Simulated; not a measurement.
# Br4Se4, r2SCAN: a self-consistent calculation at fixed positions

Program: an electronic-structure code (development build), plane waves with its own PAW datasets. The cell matches entry 7222752 of the Crystallography Open Database, at 1.037 times its volume per atom.

## Input

Lengths are in Å, energies in eV and positions fractional. Keys for the starting density, mixing and convergence are left out.

```yaml
crystal:
  lattice:
    - [-14.2416779, 0.0, 0.0]
    - [0.0, -3.41338673, 2.68708039]
    - [0.0, 3.41338673, 2.68708039]
  atoms:
    - { symbol: Br, position: [0.83361, 0.9389, 0.0611] }
    - { symbol: Br, position: [0.16639, 0.0611, 0.9389] }
    - { symbol: Br, position: [0.66639, 0.4389, 0.5611] }
    - { symbol: Br, position: [0.33361, 0.5611, 0.4389] }
    - { symbol: Se, position: [0.94816, 0.1849, 0.4403] }
    - { symbol: Se, position: [0.05184, 0.4403, 0.1849] }
    - { symbol: Se, position: [0.55184, 0.6849, 0.9403] }
    - { symbol: Se, position: [0.44816, 0.9403, 0.6849] }
kpoints:
  mp_grid: { grid: [2, 4, 4], shift: [0.0, 0.0, 0.0] }
magnetization:
  spin_polarized: false
scf:
  occupations: { method: fermi_dirac }
  lower_state_search: "off"
hamiltonian:
  pseudopotentials: { kind: paw }
  xc: r2scan
basis:
  ecutwfc: 500
```

## Result

- Free energy: -33084.7406 eV per cell, -4135.5926 eV per atom (its zero depends on the PAW datasets)
- Energy extrapolated to zero smearing: -33084.7406 eV per cell
- Valence electrons: 92
- k-points at the start of the run: 14
- Spin: not polarised

Electrons near each atom are the smooth valence density's integral over a sphere (radii in Å: Br 1.40, Se 1.40). The spheres may overlap, only waves up to 11 Å⁻¹ are summed, and the values aren't ionic charges.

| Atom | Electrons |
|---|---|
| Br 1 | 6.03 |
| Br 2 | 6.03 |
| Br 3 | 6.03 |
| Br 4 | 6.03 |
| Se 5 | 14.93 |
| Se 6 | 14.93 |
| Se 7 | 14.93 |
| Se 8 | 14.93 |

Long-wave Fourier components of the smooth valence density, as its integral over the cell times exp(-iG·r), in electrons:

| h k l | d, Å | Re | Im |
|---|---|---|---|
| 2 0 0 | 7.121 | 34.8 | 0.00 |
| 1 1 0 | 4.048 | -4.87 | -30.5 |
| 1 -1 0 | 4.048 | -4.87 | 30.5 |
| 1 0 1 | 4.048 | -4.87 | -30.5 |
| 1 0 -1 | 4.048 | -4.87 | 30.5 |
| 2 1 0 | 3.632 | 3.12 | 19.1 |
| 2 -1 0 | 3.632 | -3.12 | 19.1 |
| 2 0 1 | 3.632 | -3.12 | -19.1 |
| 2 0 -1 | 3.632 | 3.12 | -19.1 |
| 4 0 0 | 3.560 | 5.09 | 0.00 |
| 0 1 -1 | 3.413 | 8.33 | 0.00 |
| 1 1 -1 | 3.319 | -22.5 | 0.00 |
| 1 -1 1 | 3.319 | 22.5 | 0.00 |
| 3 0 1 | 3.155 | -18.0 | -15.9 |

This state isn't known to be the ground state.
